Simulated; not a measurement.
# Ti2O4, r2SCAN +U: a self-consistent calculation at fixed positions

Program: an electronic-structure code (development build), plane waves with its own PAW datasets. The cell is a known structure type with other elements put in, then strained and with its atoms displaced. It was generated, and needn't be a real material.

## Input

Lengths are in Å, energies in eV and positions fractional. Keys for the starting density, mixing and convergence are left out.

```yaml
crystal:
  lattice:
    - [3.242151, -0.096189, -0.027406]
    - [-0.096189, 3.541474, 0.137508]
    - [-0.03951, 0.198237, 4.912209]
  atoms:
    - { symbol: Ti, position: [0.245388, 0.76225, 0.259128] }
    - { symbol: Ti, position: [0.793061, 0.200193, 0.736849] }
    - { symbol: O, position: [0.279402, 0.251426, 0.057472] }
    - { symbol: O, position: [0.258067, 0.251436, 0.566922] }
    - { symbol: O, position: [0.719829, 0.774, 0.946115] }
    - { symbol: O, position: [0.713412, 0.819986, 0.452038] }
kpoints:
  mp_grid: { grid: [6, 5, 4], shift: [0.5, 0.0, 0.0] }
magnetization:
  spin_polarized: true
scf:
  occupations: { method: fermi_dirac }
hamiltonian:
  pseudopotentials: { kind: paw }
  xc: r2scan
  hubbard:
    projectors: all-electron-ortho-atomic
    sites: [{ species: Ti, l: d, u_eff: 6.44 }]
    double_counting: amf
basis:
  ecutwfc: 500
```

## Result

- Free energy: -7290.6569 eV per cell, -1215.1095 eV per atom (its zero depends on the PAW datasets)
- Energy extrapolated to zero smearing: -7290.6569 eV per cell
- Valence electrons: 48
- k-points at the start of the run: 60
- Spin: collinear, with every site's spin moment under 0.01 μB

Electrons near each atom are the smooth valence density's integral over a sphere (radii in Å: Ti 1.40, O 0.95). The spheres may overlap, only waves up to 11 Å⁻¹ are summed, and the values aren't ionic charges.

| Atom | Electrons |
|---|---|
| Ti 1 | 11.71 |
| Ti 2 | 12.41 |
| O 3 | 5.75 |
| O 4 | 5.92 |
| O 5 | 5.81 |
| O 6 | 5.88 |

Long-wave Fourier components of the smooth valence density, as its integral over the cell times exp(-iG·r), in electrons:

| h k l | d, Å | Re | Im |
|---|---|---|---|
| 0 0 1 | 4.901 | -1.19 | 0.49 |
| 0 1 0 | 3.529 | 5.89 | -0.23 |
| 1 0 0 | 3.238 | -0.85 | -0.39 |
| 0 1 1 | 2.976 | 12.4 | 1.63 |
| 0 1 -1 | 2.763 | -14.3 | -0.84 |
| 1 0 -1 | 2.718 | 12.3 | -1.95 |
| 1 0 1 | 2.685 | -13.2 | 1.58 |
| 1 -1 0 | 2.455 | 3.48 | 5.65 |
| 0 0 2 | 2.450 | -0.25 | -1.15 |
| 1 1 0 | 2.322 | -3.25 | 1.55 |
| 1 -1 -1 | 2.254 | 4.70 | -3.07 |
| 1 -1 1 | 2.140 | -2.24 | -0.30 |
| 1 1 1 | 2.134 | -0.79 | -0.67 |
| 0 1 2 | 2.091 | -10.2 | 1.05 |

This state isn't known to be the ground state.
